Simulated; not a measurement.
# Sm4Bi4Au5, r2SCAN: a self-consistent calculation at fixed positions

Program: an electronic-structure code (development build), plane waves with its own PAW datasets. The system is an isolated atom, molecule or cluster in a periodic box.

## Input

Lengths are in Å, energies in eV and positions fractional. Keys for the starting density, mixing and convergence are left out.

```yaml
crystal:
  lattice:
    - [13.011467, 0.0, 0.0]
    - [0.0, 13.011467, 0.0]
    - [0.0, 0.0, 13.011467]
  atoms:
    - { symbol: Sm, position: [0.5, 0.33167669, 0.331261976] }
    - { symbol: Bi, position: [0.5, 0.33167669, 0.631779759] }
    - { symbol: Au, position: [0.33167669, 0.33167669, 0.5] }
    - { symbol: Bi, position: [0.33167669, 0.5, 0.368220241] }
    - { symbol: Sm, position: [0.5, 0.66832331, 0.331261976] }
    - { symbol: Bi, position: [0.5, 0.66832331, 0.631779759] }
    - { symbol: Sm, position: [0.33167669, 0.5, 0.668738024] }
    - { symbol: Au, position: [0.5, 0.5, 0.5] }
    - { symbol: Au, position: [0.33167669, 0.66832331, 0.5] }
    - { symbol: Au, position: [0.66832331, 0.33167669, 0.5] }
    - { symbol: Bi, position: [0.66832331, 0.5, 0.368220241] }
    - { symbol: Sm, position: [0.66832331, 0.5, 0.668738024] }
    - { symbol: Au, position: [0.66832331, 0.66832331, 0.5] }
kpoints:
  mp_grid: { grid: [1, 1, 1], shift: [0.0, 0.0, 0.0] }
magnetization:
  spin_polarized: false
scf:
  occupations: { method: fermi_dirac }
hamiltonian:
  pseudopotentials: { kind: paw }
  xc: r2scan
basis:
  ecutwfc: 500
```

## Result

- Free energy: -148469.8981 eV per cell, -11420.7614 eV per atom (its zero depends on the PAW datasets)
- Energy extrapolated to zero smearing: -148469.6494 eV per cell
- Valence electrons: 219
- k-points at the start of the run: 1 (the crystal's symmetry wasn't imposed)
- Spin: not polarised

Electrons near each atom are the smooth valence density's integral over a sphere (radii in Å: Sm 1.40, Bi 1.40, Au 1.40). The spheres may overlap, only waves up to 11 Å⁻¹ are summed, and the values aren't ionic charges.

| Atom | Electrons |
|---|---|
| Sm 1 | 13.74 |
| Bi 2 | 12.98 |
| Au 3 | 17.86 |
| Bi 4 | 12.98 |
| Sm 5 | 13.74 |
| Bi 6 | 12.98 |
| Sm 7 | 13.74 |
| Au 8 | 18.14 |
| Au 9 | 17.87 |
| Au 10 | 17.87 |
| Bi 11 | 12.98 |
| Sm 12 | 13.74 |
| Au 13 | 17.86 |

Long-wave Fourier components of the smooth valence density, as its integral over the cell times exp(-iG·r), in electrons:

| h k l | d, Å | Re | Im |
|---|---|---|---|
| 0 0 1 | 13.011 | -162 | 0.00 |
| 0 1 0 | 13.011 | -143 | 0.00 |
| 1 0 0 | 13.011 | -143 | 0.00 |
| 0 1 1 | 9.200 | 103 | -1.84 |
| 0 1 -1 | 9.200 | 103 | 1.84 |
| 1 0 1 | 9.200 | 103 | 1.84 |
| 1 0 -1 | 9.200 | 103 | -1.84 |
| 1 1 0 | 9.200 | 91.6 | 0.00 |
| 1 -1 0 | 9.200 | 91.6 | 0.00 |
| 1 1 1 | 7.512 | -65.7 | 0.00 |
| 1 1 -1 | 7.512 | -65.7 | 0.00 |
| 1 -1 1 | 7.512 | -65.7 | 0.00 |
| 1 -1 -1 | 7.512 | -65.7 | 0.00 |
| 0 0 2 | 6.506 | 53.3 | 0.00 |

This state isn't known to be the ground state.
